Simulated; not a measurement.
# MnSe, a composed functional: a self-consistent calculation at fixed positions

Program: an electronic-structure code (development build), plane waves with its own PAW datasets. The cell is a known structure type with other elements put in, at an estimated volume. It was generated, and needn't be a real material.

## Input

Lengths are in Å, energies in eV and positions fractional. Keys for the starting density, mixing and convergence are left out.

```yaml
crystal:
  lattice:
    - [0.0, 2.83446, 2.83446]
    - [2.83446, 0.0, 2.83446]
    - [2.83446, 2.83446, 0.0]
  atoms:
    - { symbol: Mn, position: [0.0, 0.0, 0.0] }
    - { symbol: Se, position: [0.25, 0.25, 0.25] }
kpoints:
  mp_grid: { grid: [3, 3, 3], shift: [0, 0, 0] }
magnetization:
  spin_polarized: false
scf:
  occupations: { method: fermi_dirac }
hamiltonian:
  pseudopotentials: { kind: paw }
  xc:
    exchange: pbe
    correlation: pbe
    exx: { coeff: 0.406, omega: 0.181 }
basis:
  ecutwfc: 420
```

## Result

The hybrid ran on the mesh above. Its free energy and density were then corrected to a 6×6×6 mesh, by adding the change that a PBE run showed between the two meshes.

- Free energy: -9366.8588 eV per cell, -4683.4294 eV per atom (its zero depends on the PAW datasets)
- Valence electrons: 31
- k-points at the start of the run: 4
- Spin: not polarised

Electrons near each atom are the smooth valence density's integral over a sphere (radii in Å: Mn 1.40, Se 1.40). The spheres may overlap, only waves up to 11 Å⁻¹ are summed, and the values aren't ionic charges.

| Atom | Electrons |
|---|---|
| Mn 1 | 14.27 |
| Se 2 | 15.16 |

Long-wave Fourier components of the smooth valence density, as its integral over the cell times exp(-iG·r), in electrons:

| h k l | d, Å | Re | Im |
|---|---|---|---|
| 0 0 1 | 3.273 | 10.8 | -11.5 |
| 0 1 0 | 3.273 | 10.8 | -11.5 |
| 1 0 0 | 3.273 | 10.8 | -11.5 |
| 1 1 1 | 3.273 | 10.8 | 11.5 |
| 0 1 1 | 2.834 | -0.49 | 0.00 |
| 1 0 1 | 2.834 | -0.49 | 0.00 |
| 1 1 0 | 2.834 | -0.49 | 0.00 |
| 0 1 -1 | 2.004 | 15.3 | 0.00 |
| 1 0 -1 | 2.004 | 15.3 | 0.00 |
| 1 1 2 | 2.004 | 15.3 | 0.00 |
| 1 2 1 | 2.004 | 15.3 | 0.00 |
| 1 -1 0 | 2.004 | 15.3 | 0.00 |
| 2 1 1 | 2.004 | 15.3 | 0.00 |
| 0 1 2 | 1.709 | 6.27 | 6.48 |

A later search on this cell and these settings reached a state 55 meV per atom lower, so the state above isn't the ground state.
